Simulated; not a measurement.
# Cr2Cl4, PBEsol +U: a self-consistent calculation at fixed positions

Program: an electronic-structure code (development build), plane waves with its own PAW datasets. The cell is a known structure type with other elements put in, at an estimated volume. It was generated, and needn't be a real material.

## Input

Lengths are in Å, energies in eV and positions fractional. Keys for the starting density, mixing and convergence are left out.

```yaml
crystal:
  lattice:
    - [5.98888228, 0.0, 0.0]
    - [0.0, 5.98888228, 0.0]
    - [0.0, 0.0, 3.93680181]
  atoms:
    - { symbol: Cr, position: [0.0, 0.0, 0.0], spin: 4.0 }
    - { symbol: Cr, position: [0.5, 0.5, 0.5], spin: 4.0 }
    - { symbol: Cl, position: [0.304, 0.304, 0.0] }
    - { symbol: Cl, position: [0.696, 0.696, 0.0] }
    - { symbol: Cl, position: [0.804, 0.196, 0.5] }
    - { symbol: Cl, position: [0.196, 0.804, 0.5] }
kpoints:
  mp_grid: { grid: [3, 3, 5], shift: [0.0, 0.0, 0.0] }
magnetization:
  spin_polarized: true
scf:
  occupations: { method: fermi_dirac }
hamiltonian:
  pseudopotentials: { kind: paw }
  xc: pbesol
  hubbard:
    projectors: all-electron-ortho-atomic
    sites: [{ species: Cr, l: d, u_eff: 2.94 }]
basis:
  ecutwfc: 420
```

## Result

- Free energy: -10944.1053 eV per cell, -1824.0175 eV per atom (its zero depends on the PAW datasets)
- Energy extrapolated to zero smearing: -10944.0859 eV per cell
- Valence electrons: 56
- k-points at the start of the run: 9
- Spin: collinear
- Total spin moment of the cell: about 8.0 μB

Electrons near each atom are the smooth valence density's integral over a sphere (radii in Å: Cr 1.40, Cl 1.28). The spheres may overlap, only waves up to 11 Å⁻¹ are summed, and the values aren't ionic charges. The spin moments are the program's own, from other spheres that don't overlap.

| Atom | Electrons | Spin moment, μB |
|---|---|---|
| Cr 1 | 12.80 | 3.64 |
| Cr 2 | 12.80 | 3.64 |
| Cl 3 | 6.21 | -0.06 |
| Cl 4 | 6.21 | -0.06 |
| Cl 5 | 6.21 | -0.06 |
| Cl 6 | 6.21 | -0.06 |

Long-wave Fourier components of the smooth valence density, as the integral over the cell of the density times exp(-iG·r), in electrons:

| h k l | d, Å | Re | Im |
|---|---|---|---|
| 1 1 0 | 4.235 | 24.1 | 0.00 |
| 1 -1 0 | 4.235 | 24.1 | 0.00 |
| 0 1 1 | 3.290 | 14.4 | 0.00 |
| 0 1 -1 | 3.290 | 14.4 | 0.00 |
| 1 0 1 | 3.290 | 14.4 | 0.00 |
| 1 0 -1 | 3.290 | 14.4 | 0.00 |
| 0 2 0 | 2.994 | 7.89 | 0.00 |
| 2 0 0 | 2.994 | 7.89 | 0.00 |
| 1 1 1 | 2.883 | -11.8 | 0.00 |
| 1 1 -1 | 2.883 | -11.8 | 0.00 |
| 1 -1 1 | 2.883 | 11.8 | 0.00 |
| 1 -1 -1 | 2.883 | 11.8 | 0.00 |
| 1 2 0 | 2.678 | 6.84 | 0.00 |
| 1 -2 0 | 2.678 | -6.84 | 0.00 |

This state isn't known to be the ground state.
